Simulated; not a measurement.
# NiCe, PBE0: a self-consistent calculation at fixed positions

Program: an electronic-structure code (development build), plane waves with its own PAW datasets. The cell is a known structure type with other elements put in, at an estimated volume. It was generated, and needn't be a real material.

## Input

Lengths are in Å, energies in eV and positions fractional. Keys for the starting density, mixing and convergence are left out.

```yaml
crystal:
  lattice:
    - [3.599563, 0.0, 0.0]
    - [0.0, 3.599563, 0.0]
    - [0.0, 0.0, 3.599563]
  atoms:
    - { symbol: Ni, position: [0.5, 0.5, 0.5] }
    - { symbol: Ce, position: [0.0, 0.0, 0.0] }
kpoints:
  mp_grid: { grid: [3, 3, 3], shift: [0, 0, 0] }
magnetization:
  spin_polarized: false
scf:
  occupations: { method: fermi_dirac, width: 0.0883 }
hamiltonian:
  pseudopotentials: { kind: paw }
  xc: pbe0
basis:
  ecutwfc: 420
```

## Result

The hybrid ran on the mesh above. Its free energy and density were then corrected to a 5×5×5 mesh, by adding the change that a PBE run showed between the two meshes.

- Free energy: -12414.8143 eV per cell, -6207.4071 eV per atom (its zero depends on the PAW datasets)
- Valence electrons: 30
- Spin: not polarised

Electrons near each atom are the smooth valence density's integral over a sphere (radii in Å: Ni 1.38, Ce 1.40). The spheres may overlap, only waves up to 11 Å⁻¹ are summed, and the values aren't ionic charges.

| Atom | Electrons |
|---|---|
| Ni 1 | 17.43 |
| Ce 2 | 9.27 |

Long-wave Fourier components of the smooth valence density, as the integral over the cell of the density times exp(-iG·r), in electrons:

| h k l | d, Å | Re | Im |
|---|---|---|---|
| 0 0 1 | 3.600 | -8.99 | 0.00 |
| 0 1 0 | 3.600 | -9.00 | 0.00 |
| 1 0 0 | 3.600 | -9.00 | 0.00 |
| 0 1 1 | 2.545 | 15.7 | 0.00 |
| 0 1 -1 | 2.545 | 15.7 | 0.00 |
| 1 0 1 | 2.545 | 15.7 | 0.00 |
| 1 0 -1 | 2.545 | 15.7 | 0.00 |
| 1 1 0 | 2.545 | 15.7 | 0.00 |
| 1 -1 0 | 2.545 | 15.7 | 0.00 |
| 1 1 1 | 2.078 | -8.96 | 0.00 |
| 1 1 -1 | 2.078 | -8.96 | 0.00 |
| 1 -1 1 | 2.078 | -8.96 | 0.00 |
| 1 -1 -1 | 2.078 | -8.96 | 0.00 |
| 0 0 2 | 1.800 | 10.3 | 0.00 |

This state isn't known to be the ground state. Spin polarisation was switched off, and a magnetic state may lie much lower.
